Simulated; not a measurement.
# K4HgP2, PBE: a self-consistent calculation at fixed positions

Program: an electronic-structure code (development build), plane waves with its own PAW datasets. The cell matches entry 7222949 of the Crystallography Open Database, at 1.014 times its volume per atom.

## Input

Lengths are in Å, energies in eV and positions fractional. Keys for the starting density, mixing and convergence are left out.

```yaml
crystal:
  lattice:
    - [2.849045, 4.93469, 0.0]
    - [-2.849045, 4.93469, 0.0]
    - [0.0, -3.28979, 9.035285]
  atoms:
    - { symbol: K, position: [0.3891, 0.3891, 0.1673] }
    - { symbol: K, position: [0.6109, 0.6109, 0.8327] }
    - { symbol: Hg, position: [0.0, 0.0, 0.0] }
    - { symbol: P, position: [0.0883, 0.0883, 0.2649] }
    - { symbol: P, position: [0.9117, 0.9117, 0.7351] }
    - { symbol: K, position: [0.208, 0.208, 0.624] }
    - { symbol: K, position: [0.792, 0.792, 0.376] }
kpoints:
  mp_grid: { grid: [4, 4, 2], shift: [0.5, 0.5, 0.5] }
magnetization:
  spin_polarized: false
scf:
  occupations: { method: fermi_dirac, width: 0.0145 }
  lower_state_search: "off"
hamiltonian:
  pseudopotentials: { kind: paw }
  xc: pbe
basis:
  ecutwfc: 420
```

## Result

- Free energy: -21478.7019 eV per cell, -3068.3860 eV per atom (its zero depends on the PAW datasets)
- Energy extrapolated to zero smearing: -21478.7019 eV per cell
- Valence electrons: 66
- k-points at the start of the run: 10
- Spin: not polarised

Electrons near each atom are the smooth valence density's integral over a sphere (radii in Å: K 1.40, Hg 1.40, P 1.39). The spheres may overlap, only waves up to 11 Å⁻¹ are summed, and the values aren't ionic charges.

| Atom | Electrons |
|---|---|
| K 1 | 7.83 |
| K 2 | 7.83 |
| Hg 3 | 18.74 |
| P 4 | 4.40 |
| P 5 | 4.40 |
| K 6 | 7.84 |
| K 7 | 7.84 |

Long-wave Fourier components of the smooth valence density, as its integral over the cell times exp(-iG·r), in electrons:

| h k l | d, Å | Re | Im |
|---|---|---|---|
| 0 0 1 | 9.035 | 14.4 | 0.00 |
| 1 0 0 | 4.855 | 15.8 | 0.00 |
| 0 1 0 | 4.855 | 15.8 | 0.00 |
| 1 1 -1 | 4.855 | 15.8 | 0.00 |
| 1 0 -1 | 4.637 | 10.0 | 0.00 |
| 1 1 0 | 4.637 | 10.0 | 0.00 |
| 0 1 -1 | 4.637 | 10.0 | 0.00 |
| 0 0 2 | 4.518 | 2.37 | 0.00 |
| 0 1 1 | 3.989 | 5.90 | 0.00 |
| 1 0 1 | 3.989 | 5.90 | 0.00 |
| 1 1 -2 | 3.989 | 5.90 | 0.00 |
| 0 1 -2 | 3.649 | 31.9 | 0.00 |
| 1 0 -2 | 3.649 | 31.9 | 0.00 |
| 1 1 1 | 3.649 | 31.9 | 0.00 |

This state isn't known to be the ground state.
